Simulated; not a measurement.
# Si6Lu6Ir4, PBE: a self-consistent calculation at fixed positions

Program: an electronic-structure code (development build), plane waves with its own PAW datasets. The cell is a known structure type with other elements put in, at an estimated volume. It was generated, and needn't be a real material.

## Input

Lengths are in Å, energies in eV and positions fractional. Keys for the starting density, mixing and convergence are left out.

```yaml
crystal:
  lattice:
    - [4.149841, 0.0, 0.0]
    - [2.07492, -4.957916, 0.0]
    - [0.0, 0.0, -13.611283]
  atoms:
    - { symbol: Si, position: [0.848, 0.304, 0.75] }
    - { symbol: Si, position: [0.152, 0.696, 0.25] }
    - { symbol: Lu, position: [0.41515, 0.1697, 0.88946] }
    - { symbol: Lu, position: [0.58485, 0.8303, 0.38946] }
    - { symbol: Lu, position: [0.58485, 0.8303, 0.11054] }
    - { symbol: Lu, position: [0.41515, 0.1697, 0.61054] }
    - { symbol: Ir, position: [0.70089, 0.59822, 0.898] }
    - { symbol: Ir, position: [0.29911, 0.40178, 0.398] }
    - { symbol: Ir, position: [0.29911, 0.40178, 0.102] }
    - { symbol: Ir, position: [0.70089, 0.59822, 0.602] }
    - { symbol: Si, position: [0.122, 0.756, 0.96474] }
    - { symbol: Si, position: [0.878, 0.244, 0.46474] }
    - { symbol: Si, position: [0.878, 0.244, 0.03526] }
    - { symbol: Si, position: [0.122, 0.756, 0.53526] }
    - { symbol: Lu, position: [0.14125, 0.7175, 0.75] }
    - { symbol: Lu, position: [0.85875, 0.2825, 0.25] }
kpoints:
  mp_grid: { grid: [5, 4, 2], shift: [0.0, 0.0, 0.5] }
magnetization:
  spin_polarized: false
scf:
  occupations: { method: methfessel_paxton, width: 0.0188 }
  lower_state_search: "off"
hamiltonian:
  pseudopotentials: { kind: paw }
  xc: pbe
basis:
  ecutwfc: 420
```

## Result

- Free energy: -139966.0102 eV per cell, -8747.8756 eV per atom (its zero depends on the PAW datasets)
- Energy extrapolated to zero smearing: -139966.0100 eV per cell
- Valence electrons: 242
- k-points at the start of the run: 11
- Spin: not polarised

Electrons near each atom are the smooth valence density's integral over a sphere (radii in Å: Si 1.40, Lu 1.40, Ir 1.40). The spheres may overlap, only waves up to 11 Å⁻¹ are summed, and the values aren't ionic charges.

| Atom | Electrons |
|---|---|
| Si 1 | 3.68 |
| Si 2 | 3.68 |
| Lu 3 | 23.05 |
| Lu 4 | 23.05 |
| Lu 5 | 23.05 |
| Lu 6 | 23.05 |
| Ir 7 | 16.31 |
| Ir 8 | 16.31 |
| Ir 9 | 16.31 |
| Ir 10 | 16.31 |
| Si 11 | 3.80 |
| Si 12 | 3.80 |
| Si 13 | 3.80 |
| Si 14 | 3.80 |
| Lu 15 | 23.03 |
| Lu 16 | 23.03 |

Long-wave Fourier components of the smooth valence density, as its integral over the cell times exp(-iG·r), in electrons:

| h k l | d, Å | Re | Im |
|---|---|---|---|
| 0 0 2 | 6.806 | -6.84 | 0.00 |
| 0 1 0 | 4.958 | -14.0 | 0.00 |
| 0 1 1 | 4.659 | -10.3 | 0.00 |
| 0 1 -1 | 4.659 | 10.3 | 0.00 |
| 0 1 2 | 4.007 | 5.03 | 0.00 |
| 0 1 -2 | 4.007 | 5.03 | 0.00 |
| 1 0 0 | 3.828 | -49.8 | 0.00 |
| 1 1 0 | 3.828 | -49.8 | 0.00 |
| 1 1 1 | 3.685 | -25.7 | 0.00 |
| 1 1 -1 | 3.685 | 25.7 | 0.00 |
| 1 0 1 | 3.685 | 25.7 | 0.00 |
| 1 0 -1 | 3.685 | -25.7 | 0.00 |
| 0 0 4 | 3.403 | -62.6 | 0.00 |
| 0 1 3 | 3.347 | 61.1 | 0.00 |

This state isn't known to be the ground state.
